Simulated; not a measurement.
# AgS, HSE06: a self-consistent calculation at fixed positions

Program: an electronic-structure code (development build), plane waves with its own PAW datasets. The cell is a known structure type with other elements put in, at an estimated volume. It was generated, and needn't be a real material.

## Input

Lengths are in Å, energies in eV and positions fractional. Keys for the starting density, mixing and convergence are left out.

```yaml
crystal:
  lattice:
    - [0.0, 2.717405, 2.717405]
    - [2.717405, 0.0, 2.717405]
    - [2.717405, 2.717405, 0.0]
  atoms:
    - { symbol: Ag, position: [0.0, 0.0, 0.0] }
    - { symbol: S, position: [0.25, 0.25, 0.25] }
kpoints:
  mp_grid: { grid: [4, 4, 4], shift: [0, 0, 0] }
magnetization:
  spin_polarized: false
scf:
  occupations: { method: fermi_dirac }
hamiltonian:
  pseudopotentials: { kind: paw }
  xc: hse06
basis:
  ecutwfc: 420
```

## Result

The hybrid ran on the mesh above. Its free energy and density were then corrected to a 6×6×6 mesh, by adding the change that a PBE run showed between the two meshes.

- Free energy: -8495.6245 eV per cell, -4247.8122 eV per atom (its zero depends on the PAW datasets)
- Valence electrons: 25
- k-points at the start of the run: 8
- Spin: not polarised

Electrons near each atom are the smooth valence density's integral over a sphere (radii in Å: Ag 1.40, S 1.32). The spheres may overlap, only waves up to 11 Å⁻¹ are summed, and the values aren't ionic charges.

| Atom | Electrons |
|---|---|
| Ag 1 | 18.37 |
| S 2 | 5.50 |

Long-wave Fourier components of the smooth valence density, as its integral over the cell times exp(-iG·r), in electrons:

| h k l | d, Å | Re | Im |
|---|---|---|---|
| 0 0 1 | 3.138 | 13.0 | -2.78 |
| 0 1 0 | 3.138 | 13.0 | -2.78 |
| 1 0 0 | 3.138 | 13.0 | -2.78 |
| 1 1 1 | 3.138 | 13.0 | 2.78 |
| 0 1 1 | 2.717 | 9.54 | 0.00 |
| 1 0 1 | 2.717 | 9.54 | 0.00 |
| 1 1 0 | 2.717 | 9.54 | 0.00 |
| 0 1 -1 | 1.921 | 8.54 | 0.00 |
| 1 0 -1 | 1.921 | 8.54 | 0.00 |
| 1 1 2 | 1.921 | 8.54 | 0.00 |
| 1 2 1 | 1.921 | 8.54 | 0.00 |
| 1 -1 0 | 1.921 | 8.54 | 0.00 |
| 2 1 1 | 1.921 | 8.54 | 0.00 |
| 0 1 2 | 1.639 | 6.03 | 0.14 |

This state isn't known to be the ground state.
